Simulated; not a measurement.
# Bi2Si4Yb4, r2SCAN: a self-consistent calculation at fixed positions

Program: an electronic-structure code (development build), plane waves with its own PAW datasets. The cell is disordered. It was generated, and needn't be a real material.

## Input

Lengths are in Å, energies in eV and positions fractional. Keys for the starting density, mixing and convergence are left out.

```yaml
crystal:
  lattice:
    - [7.061568, -0.693985, 0.876736]
    - [2.052106, 5.184683, 0.56583]
    - [0.190025, 0.838507, 6.759703]
  atoms:
    - { symbol: Bi, position: [0.024498, 0.530506, 0.920664] }
    - { symbol: Bi, position: [0.237508, 0.781849, 0.591886] }
    - { symbol: Si, position: [0.055117, 0.254955, 0.634716] }
    - { symbol: Si, position: [0.360591, 0.231888, 0.768079] }
    - { symbol: Si, position: [0.416927, 0.773944, 0.916623] }
    - { symbol: Si, position: [0.47561, 0.902373, 0.273327] }
    - { symbol: Yb, position: [0.312158, 0.418259, 0.285198] }
    - { symbol: Yb, position: [0.029286, 0.980743, 0.105688] }
    - { symbol: Yb, position: [0.771503, 0.444986, 0.334856] }
    - { symbol: Yb, position: [0.727062, 0.885826, 0.615907] }
kpoints:
  mp_grid: { grid: [3, 4, 3], shift: [0.5, 0.0, 0.5] }
magnetization:
  spin_polarized: false
scf:
  occupations: { method: fermi_dirac }
  lower_state_search: standard
hamiltonian:
  pseudopotentials: { kind: paw }
  xc: r2scan
basis:
  ecutwfc: 500
```

## Result

- Free energy: -82600.7185 eV per cell, -8260.0719 eV per atom (its zero depends on the PAW datasets)
- Energy extrapolated to zero smearing: -82600.5523 eV per cell
- Valence electrons: 142
- k-points at the start of the run: 19
- Spin: not polarised

Electrons near each atom are the smooth valence density's integral over a sphere (radii in Å: Bi 1.40, Si 1.40, Yb 1.40). The spheres may overlap, only waves up to 11 Å⁻¹ are summed, and the values aren't ionic charges.

| Atom | Electrons |
|---|---|
| Bi 1 | 13.16 |
| Bi 2 | 13.06 |
| Si 3 | 3.41 |
| Si 4 | 3.28 |
| Si 5 | 3.29 |
| Si 6 | 3.26 |
| Yb 7 | 22.10 |
| Yb 8 | 22.08 |
| Yb 9 | 22.11 |
| Yb 10 | 22.04 |

Long-wave Fourier components of the smooth valence density, as its integral over the cell times exp(-iG·r), in electrons:

| h k l | d, Å | Re | Im |
|---|---|---|---|
| 1 0 0 | 6.833 | 21.9 | -1.48 |
| 0 0 1 | 6.620 | -13.9 | -21.8 |
| 0 1 0 | 5.270 | -7.87 | 11.7 |
| 1 0 1 | 4.954 | 17.3 | -18.2 |
| 1 1 0 | 4.832 | 3.14 | 9.56 |
| 0 1 1 | 4.582 | -18.8 | 18.9 |
| 1 0 -1 | 4.578 | 30.5 | -14.7 |
| 1 1 1 | 4.428 | 0.39 | -23.3 |
| 0 1 -1 | 3.780 | 30.1 | -29.9 |
| 1 -1 0 | 3.727 | 13.4 | 4.65 |
| 1 1 -1 | 3.529 | 15.7 | 19.4 |
| 2 0 0 | 3.417 | -27.0 | 3.80 |
| 1 -1 -1 | 3.388 | 19.9 | 9.01 |
| 0 0 2 | 3.310 | -11.7 | -11.4 |

This state isn't known to be the ground state.
